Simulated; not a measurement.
# Y3Si6Pt6, a composed functional: a self-consistent calculation at fixed positions

Program: an electronic-structure code (development build), plane waves with its own PAW datasets. The cell is a slab in vacuum. It was generated, and needn't be a real material.

## Input

Lengths are in Å, energies in eV and positions fractional. Keys for the starting density, mixing and convergence are left out.

```yaml
crystal:
  lattice:
    - [5.588037, 0.0, 0.0]
    - [1.389799, -3.882195, 0.0]
    - [0.0, 0.0, 27.04076465]
  atoms:
    - { symbol: "Y", position: [0.86539, 0.082594, 0.36555139] }
    - { symbol: "Y", position: [0.620704, 0.206875, 0.49908086] }
    - { symbol: "Y", position: [0.32977, 0.346953, 0.63494468] }
    - { symbol: Si, position: [0.213152, 0.407627, 0.31434022] }
    - { symbol: Si, position: [0.936759, 0.555913, 0.44891824] }
    - { symbol: Si, position: [0.67958, 0.697987, 0.58168702] }
    - { symbol: Si, position: [0.506199, 0.723246, 0.41340622] }
    - { symbol: Si, position: [0.233395, 0.918845, 0.54798424] }
    - { symbol: Si, position: [0.968184, 0.037027, 0.68565978] }
    - { symbol: Pt, position: [0.320457, 0.345823, 0.39809779] }
    - { symbol: Pt, position: [0.026215, 0.463286, 0.53431499] }
    - { symbol: Pt, position: [0.772846, 0.639915, 0.66209405] }
    - { symbol: Pt, position: [0.448866, 0.768917, 0.33365453] }
    - { symbol: Pt, position: [0.142938, 0.950735, 0.4659372] }
    - { symbol: Pt, position: [0.909643, 0.083792, 0.60132651] }
kpoints:
  mp_grid: { grid: [4, 5, 1], shift: [0.5, 0.5, 0.0] }
magnetization:
  spin_polarized: false
scf:
  occupations: { method: gaussian, width: 0.1152 }
  lower_state_search: "off"
hamiltonian:
  pseudopotentials: { kind: paw }
  xc: { exchange: { rpw86: 0.61, pbe: 0.39 }, correlation: lda }
efield:
  axis: 3
  dipole_correction: true
  amplitude: 0.252
basis:
  ecutwfc: 420
```

## Result

- Free energy: -91668.9234 eV per cell, -6111.2616 eV per atom (its zero depends on the PAW datasets)
- Energy extrapolated to zero smearing: -91668.9057 eV per cell
- Valence electrons: 165
- k-points at the start of the run: 10
- Spin: not polarised

Electrons near each atom are the smooth valence density's integral over a sphere (radii in Å: Y 1.40, Si 1.40, Pt 1.40). The spheres may overlap, only waves up to 11 Å⁻¹ are summed, and the values aren't ionic charges.

| Atom | Electrons |
|---|---|
| Y 1 | 8.90 |
| Y 2 | 9.01 |
| Y 3 | 8.87 |
| Si 4 | 3.53 |
| Si 5 | 4.14 |
| Si 6 | 4.35 |
| Si 7 | 4.58 |
| Si 8 | 4.53 |
| Si 9 | 3.66 |
| Pt 10 | 17.57 |
| Pt 11 | 17.68 |
| Pt 12 | 17.35 |
| Pt 13 | 17.30 |
| Pt 14 | 17.56 |
| Pt 15 | 17.62 |

Long-wave Fourier components of the smooth valence density, as its integral over the cell times exp(-iG·r), in electrons:

| h k l | d, Å | Re | Im |
|---|---|---|---|
| 0 0 1 | 27.041 | -125 | -0.55 |
| 0 0 2 | 13.520 | 37.9 | -0.08 |
| 0 0 3 | 9.014 | 27.0 | 1.15 |
| 0 0 4 | 6.760 | -33.7 | -1.02 |
| 0 0 5 | 5.408 | 2.07 | -0.51 |
| 1 0 0 | 5.261 | 16.0 | -6.06 |
| 1 0 1 | 5.164 | -42.7 | 29.7 |
| 1 0 -1 | 5.164 | 6.31 | -13.7 |
| 1 0 2 | 4.903 | 52.0 | -38.2 |
| 1 0 -2 | 4.903 | -8.52 | 15.2 |
| 1 0 3 | 4.544 | -37.4 | 26.4 |
| 1 0 -3 | 4.544 | -2.98 | -3.20 |
| 0 0 6 | 4.507 | 24.5 | 1.71 |
| 1 0 4 | 4.152 | 12.4 | -6.08 |

This state isn't known to be the ground state.
